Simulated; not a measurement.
# Se2Si3Rb, r2SCAN: a self-consistent calculation at fixed positions

Program: an electronic-structure code (development build), plane waves with its own PAW datasets. The cell is a known structure type with other elements put in, at an estimated volume. It was generated, and needn't be a real material.

## Input

Lengths are in Å, energies in eV and positions fractional. Keys for the starting density, mixing and convergence are left out.

```yaml
crystal:
  lattice:
    - [6.082277, 0.0, 0.0]
    - [-3.041139, 5.267411, 0.0]
    - [0.0, 0.0, 5.040321]
  atoms:
    - { symbol: Se, position: [0.6667, 0.3333, 0.3121] }
    - { symbol: Se, position: [0.3333, 0.6667, 0.6879] }
    - { symbol: Si, position: [0.5, 0.0, 0.0] }
    - { symbol: Si, position: [0.0, 0.5, 0.0] }
    - { symbol: Si, position: [0.5, 0.5, 0.0] }
    - { symbol: Rb, position: [0.0, 0.0, 0.5] }
kpoints:
  mp_grid: { grid: [4, 4, 4], shift: [0.0, 0.0, 0.5] }
magnetization:
  spin_polarized: false
scf:
  occupations: { method: fermi_dirac, width: 0.0636 }
  lower_state_search: "off"
hamiltonian:
  pseudopotentials: { kind: paw }
  xc: r2scan
basis:
  ecutwfc: 500
```

## Result

- Free energy: -16146.8300 eV per cell, -2691.1383 eV per atom (its zero depends on the PAW datasets)
- Energy extrapolated to zero smearing: -16146.7740 eV per cell
- Valence electrons: 53
- k-points at the start of the run: 20
- Spin: not polarised

Electrons near each atom are the smooth valence density's integral over a sphere (radii in Å: Se 1.40, Si 1.40, Rb 1.40). The spheres may overlap, only waves up to 11 Å⁻¹ are summed, and the values aren't ionic charges.

| Atom | Electrons |
|---|---|
| Se 1 | 15.26 |
| Se 2 | 15.26 |
| Si 3 | 3.13 |
| Si 4 | 3.13 |
| Si 5 | 3.12 |
| Rb 6 | 7.47 |

Long-wave Fourier components of the smooth valence density, as its integral over the cell times exp(-iG·r), in electrons:

| h k l | d, Å | Re | Im |
|---|---|---|---|
| 0 1 0 | 5.267 | -9.80 | 0.00 |
| 1 0 0 | 5.267 | -9.80 | 0.00 |
| 1 -1 0 | 5.267 | -9.82 | 0.00 |
| 0 0 1 | 5.040 | -9.51 | 0.00 |
| 1 0 1 | 3.642 | 17.3 | 0.00 |
| 1 0 -1 | 3.642 | -21.4 | 0.00 |
| 0 1 1 | 3.642 | -21.4 | 0.00 |
| 0 1 -1 | 3.642 | 17.3 | 0.00 |
| 1 -1 1 | 3.642 | -21.4 | 0.00 |
| 1 -1 -1 | 3.642 | 17.3 | 0.00 |
| 1 1 0 | 3.041 | 25.1 | 0.00 |
| 2 -1 0 | 3.041 | 25.1 | 0.00 |
| 1 -2 0 | 3.041 | 25.1 | 0.00 |
| 0 2 0 | 2.634 | -4.72 | 0.00 |

This state isn't known to be the ground state.
